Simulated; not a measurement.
# Pd4V2, PBE with spin-orbit coupling: a self-consistent calculation at fixed positions

Program: an electronic-structure code (development build), plane waves with its own PAW datasets. The cell is a known structure type with other elements put in, then strained and with its atoms displaced. It was generated, and needn't be a real material.

## Input

Lengths are in Å, energies in eV and positions fractional. Keys for the starting density, mixing and convergence are left out.

```yaml
crystal:
  lattice:
    - [-4.426069, 0.025823, -0.000383]
    - [0.000393, -0.0076, 4.522974]
    - [-0.023184, 3.996849, 2.254786]
  atoms:
    - { symbol: Pd, position: [0.536459, 0.80138, 0.370433], spin: 1, spin_axis: [0.56646, 0.68197, 0.46265] }
    - { symbol: Pd, position: [0.481499, 0.18967, 0.63013], spin: 1, spin_axis: [-0.39245, 0.41092, -0.82288] }
    - { symbol: Pd, position: [0.00325, 0.338365, 0.351356], spin: 1, spin_axis: [0.08426, 0.23414, 0.96855] }
    - { symbol: Pd, position: [0.015517, 0.731821, 0.641193], spin: 1, spin_axis: [0.18765, 0.78584, 0.58927] }
    - { symbol: V, position: [0.982642, 0.06259, 0.034276], spin: 2, spin_axis: [-0.91982, 0.16863, -0.35424] }
    - { symbol: V, position: [0.51162, 0.504663, 0.023488], spin: 2, spin_axis: [-0.58368, 0.65104, -0.48524] }
kpoints:
  mp_grid: { grid: [4, 5, 5], shift: [0.0, 0.0, 0.0] }
magnetization:
  noncollinear: true
  spin_orbit: true
scf:
  occupations: { method: fermi_dirac }
hamiltonian:
  pseudopotentials: { kind: paw_fr }
  xc: pbe
basis:
  ecutwfc: 420
```

## Result

- Free energy: -33723.5196 eV per cell, -5620.5866 eV per atom (its zero depends on the PAW datasets)
- Energy extrapolated to zero smearing: -33723.4302 eV per cell
- Valence electrons: 98
- k-points at the start of the run: 100
- Spin: spinor wavefunctions
- Total spin moment of the cell: about (-0.5, 0.4, -0.3) μB

Electrons near each atom are the smooth valence density's integral over a sphere (radii in Å: Pd 1.40, V 1.40). The spheres may overlap, only waves up to 11 Å⁻¹ are summed, and the values aren't ionic charges. The spin moments are the program's own, under a smooth weight round each atom that overlaps its neighbours', so an atom can show some of a neighbour's spin and they needn't add up to the total.

| Atom | Electrons | Spin moment (x, y, z), μB |
|---|---|---|
| Pd 1 | 17.87 | 0.00, 0.00, 0.00 |
| Pd 2 | 17.82 | -0.01, 0.01, 0.00 |
| Pd 3 | 17.92 | -0.02, 0.02, -0.01 |
| Pd 4 | 17.84 | -0.01, 0.01, -0.01 |
| V 5 | 12.49 | -0.09, 0.08, -0.06 |
| V 6 | 12.43 | -0.26, 0.25, -0.16 |

Long-wave Fourier components of the smooth valence density, as the integral over the cell of the density times exp(-iG·r), in electrons:

| h k l | d, Å | Re | Im |
|---|---|---|---|
| 1 0 0 | 4.426 | 0.37 | 1.80 |
| 0 0 1 | 4.000 | -16.7 | -3.95 |
| 0 1 0 | 3.943 | -0.11 | -1.23 |
| 0 1 1 | 3.932 | -4.00 | -0.63 |
| 1 0 1 | 2.985 | 5.18 | 0.34 |
| 1 -1 0 | 2.953 | 3.07 | 2.58 |
| 1 0 -1 | 2.951 | -2.51 | 2.54 |
| 1 1 1 | 2.948 | -4.28 | -2.46 |
| 1 1 0 | 2.936 | -1.86 | -0.94 |
| 1 -1 -1 | 2.931 | -10.9 | 5.78 |
| 0 1 -1 | 2.301 | -0.06 | -6.49 |
| 0 1 2 | 2.294 | -1.36 | -6.18 |
| 0 2 1 | 2.261 | 42.7 | -12.7 |
| 2 0 0 | 2.213 | 45.1 | -3.34 |

This state isn't known to be the ground state.
